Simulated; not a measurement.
# Ru3LuB2, a composed functional: a self-consistent calculation at fixed positions

Program: an electronic-structure code (development build), plane waves with its own PAW datasets. The cell is a known structure type with other elements put in, then strained and with its atoms displaced. It was generated, and needn't be a real material.

## Input

Lengths are in Å, energies in eV and positions fractional. Keys for the starting density, mixing and convergence are left out.

```yaml
crystal:
  lattice:
    - [5.353636, -0.008256, -0.018122]
    - [-2.683968, 4.61247, 0.01284]
    - [-0.010382, 0.002499, 3.035503]
  atoms:
    - { symbol: Ru, position: [0.502251, 0.982039, 0.552411] }
    - { symbol: Ru, position: [0.499127, 0.483191, 0.516587] }
    - { symbol: Ru, position: [0.999807, 0.509639, 0.489277] }
    - { symbol: Lu, position: [0.052071, 0.043519, 0.940345] }
    - { symbol: B, position: [0.343317, 0.671652, 0.010132] }
    - { symbol: B, position: [0.619789, 0.276285, 0.983684] }
kpoints:
  mp_grid: { grid: [4, 4, 6], shift: [0.0, 0.0, 0.0] }
magnetization:
  spin_polarized: false
scf:
  occupations: { method: tetrahedron }
  lower_state_search: "off"
hamiltonian:
  pseudopotentials: { kind: paw }
  xc: { exchange: r2scan, correlation: pbesol }
basis:
  ecutwfc: 500
```

## Result

- Free energy: -32766.5394 eV per cell, -5461.0899 eV per atom (its zero depends on the PAW datasets)
- Valence electrons: 79
- k-points at the start of the run: 52
- Spin: not polarised

Electrons near each atom are the smooth valence density's integral over a sphere (radii in Å: Ru 1.40, Lu 1.40, B 1.15). The spheres may overlap, only waves up to 11 Å⁻¹ are summed, and the values aren't ionic charges.

| Atom | Electrons |
|---|---|
| Ru 1 | 15.99 |
| Ru 2 | 15.72 |
| Ru 3 | 15.53 |
| Lu 4 | 23.08 |
| B 5 | 3.35 |
| B 6 | 3.46 |

Long-wave Fourier components of the smooth valence density, as its integral over the cell times exp(-iG·r), in electrons:

| h k l | d, Å | Re | Im |
|---|---|---|---|
| 1 -1 0 | 4.636 | 5.87 | -1.47 |
| 1 0 0 | 4.623 | 4.18 | -6.96 |
| 0 1 0 | 4.608 | 5.89 | -5.03 |
| 0 0 1 | 3.035 | -9.79 | 10.0 |
| 2 -1 0 | 2.677 | 8.25 | -6.70 |
| 1 -2 0 | 2.668 | 9.37 | 7.91 |
| 1 1 0 | 2.661 | 6.39 | -7.80 |
| 1 -1 -1 | 2.547 | 20.8 | -4.75 |
| 1 0 -1 | 2.543 | 18.3 | -6.04 |
| 0 1 1 | 2.537 | 23.2 | 3.36 |
| 0 1 -1 | 2.533 | 20.0 | -12.3 |
| 1 -1 1 | 2.532 | 21.1 | 3.98 |
| 1 0 1 | 2.531 | 21.5 | -3.59 |
| 2 -2 0 | 2.318 | 34.7 | -3.86 |

This state isn't known to be the ground state.
